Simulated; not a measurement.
# As2, r2SCAN: a self-consistent calculation at fixed positions

Program: an electronic-structure code (development build), plane waves with its own PAW datasets. The cell matches entry 5000219 of the Crystallography Open Database, at 0.988 times its volume per atom.

## Input

Lengths are in Å, energies in eV and positions fractional. Keys for the starting density, mixing and convergence are left out.

```yaml
crystal:
  lattice:
    - [1.871994, 3.242383, 0.0]
    - [-1.871994, 3.242383, 0.0]
    - [0.0, -2.161589, 3.465855]
  atoms:
    - { symbol: As, position: [0.22764, 0.22764, 0.68292] }
    - { symbol: As, position: [0.77236, 0.77236, 0.31708] }
kpoints:
  mp_grid: { grid: [6, 6, 5], shift: [0.0, 0.0, 0.5] }
magnetization:
  spin_polarized: false
scf:
  occupations: { method: fermi_dirac, width: 0.0458 }
  lower_state_search: "off"
hamiltonian:
  pseudopotentials: { kind: paw }
  xc: r2scan
basis:
  ecutwfc: 500
```

## Result

- Free energy: -9729.1381 eV per cell, -4864.5691 eV per atom (its zero depends on the PAW datasets)
- Energy extrapolated to zero smearing: -9729.1374 eV per cell
- Valence electrons: 30
- k-points at the start of the run: 55
- Spin: not polarised

Electrons near each atom are the smooth valence density's integral over a sphere (radii in Å: As 1.40). The spheres may overlap, only waves up to 11 Å⁻¹ are summed, and the values aren't ionic charges.

| Atom | Electrons |
|---|---|
| As 1 | 14.05 |
| As 2 | 14.05 |

Long-wave Fourier components of the smooth valence density, as its integral over the cell times exp(-iG·r), in electrons:

| h k l | d, Å | Re | Im |
|---|---|---|---|
| 0 0 1 | 3.466 | -8.87 | 0.00 |
| 0 1 0 | 3.095 | 2.86 | 0.00 |
| 1 1 -1 | 3.095 | 2.86 | 0.00 |
| 1 0 0 | 3.095 | 2.86 | 0.00 |
| 1 1 0 | 2.751 | -18.2 | 0.00 |
| 0 1 -1 | 2.751 | -18.2 | 0.00 |
| 1 0 -1 | 2.751 | -18.2 | 0.00 |
| 0 1 1 | 2.028 | 12.2 | 0.00 |
| 1 0 1 | 2.028 | 12.2 | 0.00 |
| 1 1 -2 | 2.028 | 12.2 | 0.00 |
| 1 2 -1 | 1.872 | 13.3 | 0.00 |
| 1 -1 0 | 1.872 | 13.3 | 0.00 |
| 2 1 -1 | 1.872 | 13.3 | 0.00 |
| 1 1 1 | 1.750 | 7.94 | 0.00 |

This state isn't known to be the ground state.
